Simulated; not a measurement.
# Sr2Co2O4, a composed functional: a self-consistent calculation at fixed positions

Program: an electronic-structure code (development build), plane waves with its own PAW datasets. The cell is a known structure type with other elements put in, then strained and with its atoms displaced. It was generated, and needn't be a real material.

## Input

Lengths are in Å, energies in eV and positions fractional. Keys for the starting density, mixing and convergence are left out.

```yaml
crystal:
  lattice:
    - [3.5146, 0.035438, -0.040912]
    - [1.67634, -8.343074, 0.260166]
    - [0.044728, 0.134291, -3.817553]
  atoms:
    - { symbol: Sr, position: [0.337888, 0.342003, 0.737407] }
    - { symbol: Sr, position: [0.669734, 0.660515, 0.250027] }
    - { symbol: Co, position: [0.058867, 0.881061, 0.742157] }
    - { symbol: Co, position: [0.947108, 0.12366, 0.25623] }
    - { symbol: O, position: [0.939549, 0.107159, 0.744777] }
    - { symbol: O, position: [0.060985, 0.888009, 0.239044] }
    - { symbol: O, position: [0.173529, 0.639447, 0.760841] }
    - { symbol: O, position: [0.804741, 0.366536, 0.257042] }
kpoints:
  mp_grid: { grid: [3, 1, 3], shift: [0, 0, 0] }
magnetization:
  spin_polarized: false
scf:
  occupations: { method: methfessel_paxton, width: 0.1175 }
hamiltonian:
  pseudopotentials: { kind: paw }
  xc:
    exchange: pbe
    correlation: pbe
    exx: { coeff: 0.23, omega: 0.286 }
basis:
  ecutwfc: 420
```

## Result

The hybrid ran on the mesh above. Its free energy and density were then corrected to a 5×2×5 mesh, by adding the change that a PBE run showed between the two meshes.

- Free energy: -19613.8972 eV per cell, -2451.7372 eV per atom (its zero depends on the PAW datasets)
- Valence electrons: 78
- k-points at the start of the run: 5
- Spin: not polarised

Electrons near each atom are the smooth valence density's integral over a sphere (radii in Å: Sr 1.40, Co 1.39, O 0.95). The spheres may overlap, only waves up to 11 Å⁻¹ are summed, and the values aren't ionic charges.

| Atom | Electrons |
|---|---|
| Sr 1 | 8.14 |
| Sr 2 | 8.15 |
| Co 3 | 17.16 |
| Co 4 | 17.04 |
| O 5 | 5.72 |
| O 6 | 5.71 |
| O 7 | 5.68 |
| O 8 | 5.68 |

Long-wave Fourier components of the smooth valence density, as its integral over the cell times exp(-iG·r), in electrons:

| h k l | d, Å | Re | Im |
|---|---|---|---|
| 0 1 0 | 8.345 | 15.2 | 0.01 |
| 0 2 0 | 4.172 | -3.56 | 0.14 |
| 0 0 1 | 3.810 | -1.42 | -0.04 |
| 0 1 -1 | 3.559 | 10.1 | 0.59 |
| 1 0 0 | 3.451 | 32.4 | -0.08 |
| 1 1 0 | 3.425 | 32.8 | -0.33 |
| 0 1 1 | 3.380 | -11.2 | 1.45 |
| 1 -1 0 | 2.996 | 15.9 | -1.02 |
| 1 2 0 | 2.946 | 14.7 | -0.96 |
| 0 2 -1 | 2.914 | 15.4 | -1.31 |
| 0 3 0 | 2.782 | -4.05 | -0.11 |
| 0 2 1 | 2.722 | -14.6 | 0.31 |
| 1 0 1 | 2.605 | 18.6 | -0.04 |
| 1 1 1 | 2.557 | -21.4 | 0.45 |

This state isn't known to be the ground state.
